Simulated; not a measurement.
# C2H4Cl2F2, PBE: a self-consistent calculation at fixed positions

Program: an electronic-structure code (development build), plane waves with its own PAW datasets. The cell matches entry 2013049 of the Crystallography Open Database, at 1.023 times its volume per atom.

## Input

Lengths are in Å, energies in eV and positions fractional. Keys for the starting density, mixing and convergence are left out.

```yaml
crystal:
  lattice:
    - [6.819798, 0.0, 0.0]
    - [0.0, 4.179691, 0.0]
    - [-1.580618, 0.0, 4.806075]
  atoms:
    - { symbol: C, position: [0.1916, 0.8602, 0.3506] }
    - { symbol: C, position: [0.8084, 0.3602, 0.6494] }
    - { symbol: H, position: [0.15, 0.6089, 0.292] }
    - { symbol: H, position: [0.85, 0.1089, 0.708] }
    - { symbol: H, position: [0.265, 0.894, 0.572] }
    - { symbol: H, position: [0.735, 0.394, 0.428] }
    - { symbol: Cl, position: [0.3661, 0.9939, 0.1699] }
    - { symbol: Cl, position: [0.6339, 0.4939, 0.8301] }
    - { symbol: F, position: [0.014, 0.0425, 0.2628] }
    - { symbol: F, position: [0.986, 0.5425, 0.7372] }
kpoints:
  mp_grid: { grid: [3, 4, 4], shift: [0.0, 0.0, 0.5] }
magnetization:
  spin_polarized: false
scf:
  occupations: { method: fermi_dirac }
  lower_state_search: "off"
hamiltonian:
  pseudopotentials: { kind: paw }
  xc: pbe
basis:
  ecutwfc: 420
```

## Result

- Free energy: -4341.6143 eV per cell, -434.1614 eV per atom (its zero depends on the PAW datasets)
- Energy extrapolated to zero smearing: -4341.6143 eV per cell
- Valence electrons: 40
- k-points at the start of the run: 18
- Spin: not polarised

Electrons near each atom are the smooth valence density's integral over a sphere (radii in Å: C 1.06, H 0.66, Cl 1.28, F 0.96). The spheres may overlap, only waves up to 11 Å⁻¹ are summed, and the values aren't ionic charges.

| Atom | Electrons |
|---|---|
| C 1 | 4.67 |
| C 2 | 4.67 |
| H 3 | 0.86 |
| H 4 | 0.86 |
| H 5 | 0.89 |
| H 6 | 0.89 |
| Cl 7 | 6.32 |
| Cl 8 | 6.32 |
| F 9 | 6.81 |
| F 10 | 6.81 |

Long-wave Fourier components of the smooth valence density, as its integral over the cell times exp(-iG·r), in electrons:

| h k l | d, Å | Re | Im |
|---|---|---|---|
| 1 0 0 | 6.478 | 8.51 | 0.00 |
| 0 0 1 | 4.806 | -1.44 | 0.00 |
| 1 0 -1 | 4.610 | 7.29 | 0.00 |
| 1 1 0 | 3.512 | 5.28 | -10.3 |
| 1 -1 0 | 3.512 | -5.28 | -10.3 |
| 1 0 1 | 3.387 | -15.0 | 0.00 |
| 2 0 0 | 3.239 | 4.81 | 0.00 |
| 2 0 -1 | 3.187 | 1.04 | 0.00 |
| 0 1 1 | 3.154 | 0.71 | -18.0 |
| 0 1 -1 | 3.154 | -0.71 | 18.0 |
| 1 1 -1 | 3.096 | -1.26 | 6.30 |
| 1 -1 -1 | 3.096 | 1.26 | 6.30 |
| 1 1 1 | 2.631 | -3.89 | -6.44 |
| 1 -1 1 | 2.631 | 3.89 | -6.44 |

This state isn't known to be the ground state.
